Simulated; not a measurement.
# ZrSrO3N, r2SCAN: a self-consistent calculation at fixed positions

Program: an electronic-structure code (development build), plane waves with its own PAW datasets. The cell is a crystal's, with a point defect. It was generated, and needn't be a real material.

## Input

Lengths are in Å, energies in eV and positions fractional. Keys for the starting density, mixing and convergence are left out.

```yaml
crystal:
  lattice:
    - [4.354832, -0.010391, -0.003743]
    - [-0.010391, 4.402066, 0.008032]
    - [-0.003743, 0.008032, 4.275995]
  atoms:
    - { symbol: Zr, position: [0.999718, 0.968632, 0.02764] }
    - { symbol: Sr, position: [0.460904, 0.540552, 0.488461] }
    - { symbol: O, position: [0.461385, 0.964093, 0.982027] }
    - { symbol: O, position: [0.00785, 0.494686, 0.008674] }
    - { symbol: O, position: [0.019548, 0.971737, 0.50261] }
    - { symbol: "N", position: [0.012145, 0.292244, 0.567735] }
kpoints:
  mp_grid: { grid: [4, 4, 4], shift: [0.5, 0.0, 0.5] }
magnetization:
  spin_polarized: false
scf:
  occupations: { method: fermi_dirac }
  lower_state_search: "off"
hamiltonian:
  pseudopotentials: { kind: paw }
  xc: r2scan
basis:
  ecutwfc: 500
```

## Result

- Free energy: -9844.2682 eV per cell, -1640.7114 eV per atom (its zero depends on the PAW datasets)
- Energy extrapolated to zero smearing: -9844.2185 eV per cell
- Valence electrons: 45
- k-points at the start of the run: 32
- Spin: not polarised

Electrons near each atom are the smooth valence density's integral over a sphere (radii in Å: Zr 1.40, Sr 1.40, O 0.95, N 1.02). The spheres may overlap, only waves up to 11 Å⁻¹ are summed, and the values aren't ionic charges.

| Atom | Electrons |
|---|---|
| Zr 1 | 10.26 |
| Sr 2 | 8.13 |
| O 3 | 5.70 |
| O 4 | 5.64 |
| O 5 | 5.89 |
| N 6 | 4.99 |

Long-wave Fourier components of the smooth valence density, as its integral over the cell times exp(-iG·r), in electrons:

| h k l | d, Å | Re | Im |
|---|---|---|---|
| 0 1 0 | 4.402 | 5.40 | 1.20 |
| 1 0 0 | 4.355 | 11.2 | -4.13 |
| 0 0 1 | 4.276 | 3.05 | 0.28 |
| 1 -1 0 | 3.103 | 4.45 | 3.40 |
| 1 1 0 | 3.088 | 5.23 | -3.86 |
| 0 1 1 | 3.073 | 8.42 | 2.83 |
| 0 1 -1 | 3.062 | 5.21 | 3.27 |
| 1 0 -1 | 3.054 | 2.90 | 0.60 |
| 1 0 1 | 3.048 | 3.17 | 0.55 |
| 1 -1 -1 | 2.516 | -8.59 | -2.32 |
| 1 -1 1 | 2.507 | -10.8 | -5.16 |
| 1 1 1 | 2.505 | -8.06 | -0.17 |
| 1 1 -1 | 2.502 | -10.9 | 2.96 |
| 0 2 0 | 2.201 | 13.7 | 4.54 |

This state isn't known to be the ground state.
